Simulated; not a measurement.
# CRhCoB2Ce, a composed functional: a self-consistent calculation at fixed positions

Program: an electronic-structure code (development build), plane waves with its own PAW datasets. The cell is a crystal's, with a point defect. It was generated, and needn't be a real material.

## Input

Lengths are in Å, energies in eV and positions fractional. Keys for the starting density, mixing and convergence are left out.

```yaml
crystal:
  lattice:
    - [0.029703, 3.836866, 0.001156]
    - [3.863126, 0.029703, 0.012652]
    - [1.929663, 1.931753, -5.126173]
  atoms:
    - { symbol: C, position: [0.007135, 0.962798, 0.991458] }
    - { symbol: Rh, position: [0.727874, 0.279394, 0.498769] }
    - { symbol: Co, position: [0.196949, 0.735208, 0.506075] }
    - { symbol: B, position: [0.162265, 0.20267, 0.687826] }
    - { symbol: B, position: [0.876115, 0.831571, 0.32545] }
    - { symbol: Ce, position: [0.515068, 0.47416, 0.00752] }
kpoints:
  mp_grid: { grid: [5, 5, 4], shift: [0.5, 0.5, 0.0] }
magnetization:
  spin_polarized: false
scf:
  occupations: { method: gaussian, width: 0.0821 }
  lower_state_search: "off"
hamiltonian:
  pseudopotentials: { kind: paw }
  xc: { exchange: { b88: 0.89, slater: 0.11 }, correlation: pbe }
total_charge: 1
basis:
  ecutwfc: 420
```

## Result

- Free energy: -18669.9856 eV per cell, -3111.6643 eV per atom (its zero depends on the PAW datasets)
- Energy extrapolated to zero smearing: -18669.9774 eV per cell
- Valence electrons: 55
- k-points at the start of the run: 51
- Spin: not polarised

Electrons near each atom are the smooth valence density's integral over a sphere (radii in Å: C 1.06, Rh 1.40, Co 1.39, B 1.15, Ce 1.40). The spheres may overlap, only waves up to 11 Å⁻¹ are summed, and the values aren't ionic charges.

| Atom | Electrons |
|---|---|
| C 1 | 3.76 |
| Rh 2 | 16.54 |
| Co 3 | 17.05 |
| B 4 | 3.22 |
| B 5 | 3.20 |
| Ce 6 | 9.14 |

Long-wave Fourier components of the smooth valence density, as its integral over the cell times exp(-iG·r), in electrons:

| h k l | d, Å | Re | Im |
|---|---|---|---|
| 0 0 1 | 5.133 | -19.8 | 0.33 |
| 0 1 0 | 3.623 | -5.39 | 1.16 |
| 0 1 1 | 3.607 | 2.04 | -1.88 |
| 1 0 0 | 3.594 | 1.85 | -0.66 |
| 1 0 1 | 3.593 | -3.77 | 1.65 |
| 1 1 1 | 2.743 | -12.8 | -4.30 |
| 1 -1 0 | 2.701 | -13.0 | -7.52 |
| 0 1 -1 | 2.570 | -0.04 | -2.59 |
| 0 0 2 | 2.567 | 24.6 | -0.68 |
| 1 0 -1 | 2.554 | -6.25 | 1.74 |
| 0 1 2 | 2.553 | -5.06 | 3.33 |
| 1 0 2 | 2.553 | -1.67 | -0.88 |
| 1 1 0 | 2.425 | 22.4 | 4.96 |
| 1 1 2 | 2.414 | 22.8 | 4.27 |

This state isn't known to be the ground state.
